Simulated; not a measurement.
# Li2GeTeO6, r2SCAN: a self-consistent calculation at fixed positions

Program: an electronic-structure code (development build), plane waves with its own PAW datasets. The cell matches entry 7710433 of the Crystallography Open Database, at 1.039 times its volume per atom.

## Input

Lengths are in Å, energies in eV and positions fractional. Keys for the starting density, mixing and convergence are left out.

```yaml
crystal:
  lattice:
    - [2.530284, 4.382577, 0.0]
    - [-2.530284, 4.382577, 0.0]
    - [0.0, -2.921718, 4.840084]
  atoms:
    - { symbol: Li, position: [0.30167, 0.30167, 0.90501] }
    - { symbol: Li, position: [0.03233, 0.03233, 0.09699] }
    - { symbol: Ge, position: [0.50701, 0.50701, 0.52103] }
    - { symbol: Te, position: [0.82695, 0.82695, 0.48085] }
    - { symbol: O, position: [0.873, 0.617, 0.725] }
    - { symbol: O, position: [0.235, 0.873, 0.725] }
    - { symbol: O, position: [0.617, 0.235, 0.725] }
    - { symbol: O, position: [0.103, 0.455, 0.275] }
    - { symbol: O, position: [0.717, 0.103, 0.275] }
    - { symbol: O, position: [0.455, 0.717, 0.275] }
kpoints:
  mp_grid: { grid: [4, 4, 4], shift: [0.0, 0.0, 0.0] }
magnetization:
  spin_polarized: false
scf:
  occupations: { method: fermi_dirac }
  lower_state_search: "off"
hamiltonian:
  pseudopotentials: { kind: paw }
  xc: r2scan
basis:
  ecutwfc: 500
```

## Result

- Free energy: -15121.2238 eV per cell, -1512.1224 eV per atom (its zero depends on the PAW datasets)
- Energy extrapolated to zero smearing: -15121.2238 eV per cell
- Valence electrons: 72
- k-points at the start of the run: 14
- Spin: not polarised

Electrons near each atom are the smooth valence density's integral over a sphere (radii in Å: Li 1.40, Ge 1.40, Te 1.40, O 0.95). The spheres may overlap, only waves up to 11 Å⁻¹ are summed, and the values aren't ionic charges.

| Atom | Electrons |
|---|---|
| Li 1 | 2.94 |
| Li 2 | 3.00 |
| Ge 3 | 14.16 |
| Te 4 | 15.18 |
| O 5 | 5.79 |
| O 6 | 5.79 |
| O 7 | 5.79 |
| O 8 | 5.79 |
| O 9 | 5.79 |
| O 10 | 5.79 |

Long-wave Fourier components of the smooth valence density, as its integral over the cell times exp(-iG·r), in electrons:

| h k l | d, Å | Re | Im |
|---|---|---|---|
| 0 0 1 | 4.840 | -24.9 | 0.05 |
| 0 1 0 | 4.196 | -5.89 | 10.6 |
| 1 0 0 | 4.196 | -5.89 | 10.6 |
| 1 1 -1 | 4.196 | -5.89 | -10.6 |
| 0 1 -1 | 3.752 | 6.36 | -10.7 |
| 1 0 -1 | 3.752 | 6.36 | -10.7 |
| 1 1 0 | 3.752 | 6.36 | 10.7 |
| 1 1 -2 | 2.796 | 6.59 | 11.2 |
| 0 1 1 | 2.796 | 6.59 | -11.2 |
| 1 0 1 | 2.796 | 6.59 | -11.2 |
| 1 2 -1 | 2.530 | 8.45 | 0.09 |
| 1 -1 0 | 2.530 | 8.45 | 0.09 |
| 2 1 -1 | 2.530 | 8.45 | -0.09 |
| 0 1 -2 | 2.421 | -3.22 | 3.90 |

This state isn't known to be the ground state.
